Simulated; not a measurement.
# Ir, r2SCAN: a self-consistent calculation at fixed positions

Program: an electronic-structure code (development build), plane waves with its own PAW datasets. The system is an isolated atom, molecule or cluster in a periodic box.

## Input

Lengths are in Å, energies in eV and positions fractional. Keys for the starting density, mixing and convergence are left out.

```yaml
crystal:
  lattice:
    - [9.567811, 0.0, 0.0]
    - [0.0, 8.777618, 0.0]
    - [0.0, 0.0, 10.342171]
  atoms:
    - { symbol: Ir, position: [0.729204, 0.195112, 0.610128] }
kpoints:
  mp_grid: { grid: [1, 1, 1], shift: [0.0, 0.0, 0.0] }
magnetization:
  spin_polarized: false
scf:
  occupations: { method: fermi_dirac }
  lower_state_search: "off"
hamiltonian:
  pseudopotentials: { kind: paw }
  xc: r2scan
basis:
  ecutwfc: 500
```

## Result

- Free energy: -11939.5882 eV per cell, -11939.5882 eV per atom (its zero depends on the PAW datasets)
- Energy extrapolated to zero smearing: -11939.2609 eV per cell
- Valence electrons: 17
- k-points at the start of the run: 1
- Spin: not polarised

Electrons near each atom are the smooth valence density's integral over a sphere (radii in Å: Ir 1.40). The spheres may overlap, only waves up to 11 Å⁻¹ are summed, and the values aren't ionic charges.

| Atom | Electrons |
|---|---|
| Ir 1 | 15.32 |

Long-wave Fourier components of the smooth valence density, as its integral over the cell times exp(-iG·r), in electrons:

| h k l | d, Å | Re | Im |
|---|---|---|---|
| 0 0 1 | 10.342 | -12.4 | 10.3 |
| 1 0 0 | 9.568 | -2.08 | 15.9 |
| 0 1 0 | 8.778 | 5.35 | -14.9 |
| 1 0 1 | 7.023 | -8.10 | -12.9 |
| 1 0 -1 | 7.023 | 11.2 | -10.4 |
| 0 1 1 | 6.692 | 5.12 | 14.2 |
| 0 1 -1 | 6.692 | -13.0 | 7.66 |
| 1 1 0 | 6.468 | 13.3 | 6.84 |
| 1 -1 0 | 6.468 | -14.6 | 3.17 |
| 1 1 1 | 5.484 | -13.9 | 3.06 |
| 1 1 -1 | 5.484 | -5.59 | -13.1 |
| 1 -1 1 | 5.484 | 8.78 | -11.2 |
| 1 -1 -1 | 5.484 | 12.6 | 6.54 |
| 0 0 2 | 5.171 | 2.59 | -13.7 |

A later search on this cell and these settings reached a state 14 meV per atom lower, so the state above isn't the ground state.
